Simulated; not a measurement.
# Se8Lu4Cd2, r2SCAN: a self-consistent calculation at fixed positions

Program: an electronic-structure code (development build), plane waves with its own PAW datasets. The cell is a known structure type with other elements put in, at an estimated volume, with no exact symmetry. It was generated, and needn't be a real material.

## Input

Lengths are in Å, energies in eV and positions fractional. Keys for the starting density, mixing and convergence are left out.

```yaml
crystal:
  lattice:
    - [-0.07041195, 5.69964751, 5.62093936]
    - [5.97891565, -0.23513069, 5.78565809]
    - [5.81630582, 5.70175741, -0.07252185]
  atoms:
    - { symbol: Se, position: [0.379278, 0.351543, 0.375988] }
    - { symbol: Se, position: [0.390289, 0.822948, 0.881262] }
    - { symbol: Se, position: [0.39473, 0.398274, 0.832602] }
    - { symbol: Se, position: [0.841191, 0.331416, 0.897888] }
    - { symbol: Se, position: [0.845902, 0.386974, 0.38537] }
    - { symbol: Se, position: [0.824624, 0.893977, 0.896686] }
    - { symbol: Se, position: [0.405035, 0.813905, 0.394711] }
    - { symbol: Se, position: [0.867194, 0.900816, 0.381403] }
    - { symbol: Lu, position: [0.697064, 0.608378, 0.576917] }
    - { symbol: Lu, position: [0.115897, 0.616517, 0.629795] }
    - { symbol: Lu, position: [0.679571, 0.592833, 0.094334] }
    - { symbol: Lu, position: [0.584836, 0.128456, 0.632318] }
    - { symbol: Cd, position: [0.991534, 0.008035, 0.978137] }
    - { symbol: Cd, position: [0.212766, 0.26805, 0.238306] }
kpoints:
  mp_grid: { grid: [3, 3, 3], shift: [0.5, 0.5, 0.5] }
magnetization:
  spin_polarized: false
scf:
  occupations: { method: fermi_dirac }
  lower_state_search: "off"
hamiltonian:
  pseudopotentials: { kind: paw }
  xc: r2scan
basis:
  ecutwfc: 500
```

## Result

- Free energy: -119356.4689 eV per cell, -8525.4621 eV per atom (its zero depends on the PAW datasets)
- Energy extrapolated to zero smearing: -119356.4688 eV per cell
- Valence electrons: 268
- k-points at the start of the run: 14
- Spin: not polarised

Electrons near each atom are the smooth valence density's integral over a sphere (radii in Å: Se 1.40, Lu 1.40, Cd 1.40). The spheres may overlap, only waves up to 11 Å⁻¹ are summed, and the values aren't ionic charges.

| Atom | Electrons |
|---|---|
| Se 1 | 15.13 |
| Se 2 | 15.06 |
| Se 3 | 15.12 |
| Se 4 | 15.30 |
| Se 5 | 15.36 |
| Se 6 | 15.22 |
| Se 7 | 15.07 |
| Se 8 | 15.14 |
| Lu 9 | 22.88 |
| Lu 10 | 22.65 |
| Lu 11 | 22.77 |
| Lu 12 | 22.72 |
| Cd 13 | 18.94 |
| Cd 14 | 18.67 |

Long-wave Fourier components of the smooth valence density, as the integral over the cell of the density times exp(-iG·r), in electrons:

| h k l | d, Å | Re | Im |
|---|---|---|---|
| 0 1 0 | 6.947 | -24.8 | 8.11 |
| 0 0 1 | 6.698 | -15.1 | 16.8 |
| 1 0 0 | 6.686 | -10.6 | 33.1 |
| 1 1 1 | 6.583 | -8.95 | -12.8 |
| 0 1 1 | 5.929 | 6.17 | 1.94 |
| 1 0 1 | 5.811 | 7.67 | -2.13 |
| 1 1 0 | 5.736 | -2.63 | 0.07 |
| 1 -1 0 | 4.234 | 27.7 | -3.14 |
| 0 1 -1 | 4.168 | 33.6 | -6.95 |
| 1 2 1 | 4.153 | 32.6 | -9.91 |
| 1 0 -1 | 4.093 | 27.1 | 12.2 |
| 1 1 2 | 4.071 | 31.5 | 4.61 |
| 2 1 1 | 4.002 | 28.6 | 11.3 |
| 0 2 1 | 3.626 | 43.2 | 39.1 |

This state isn't known to be the ground state.
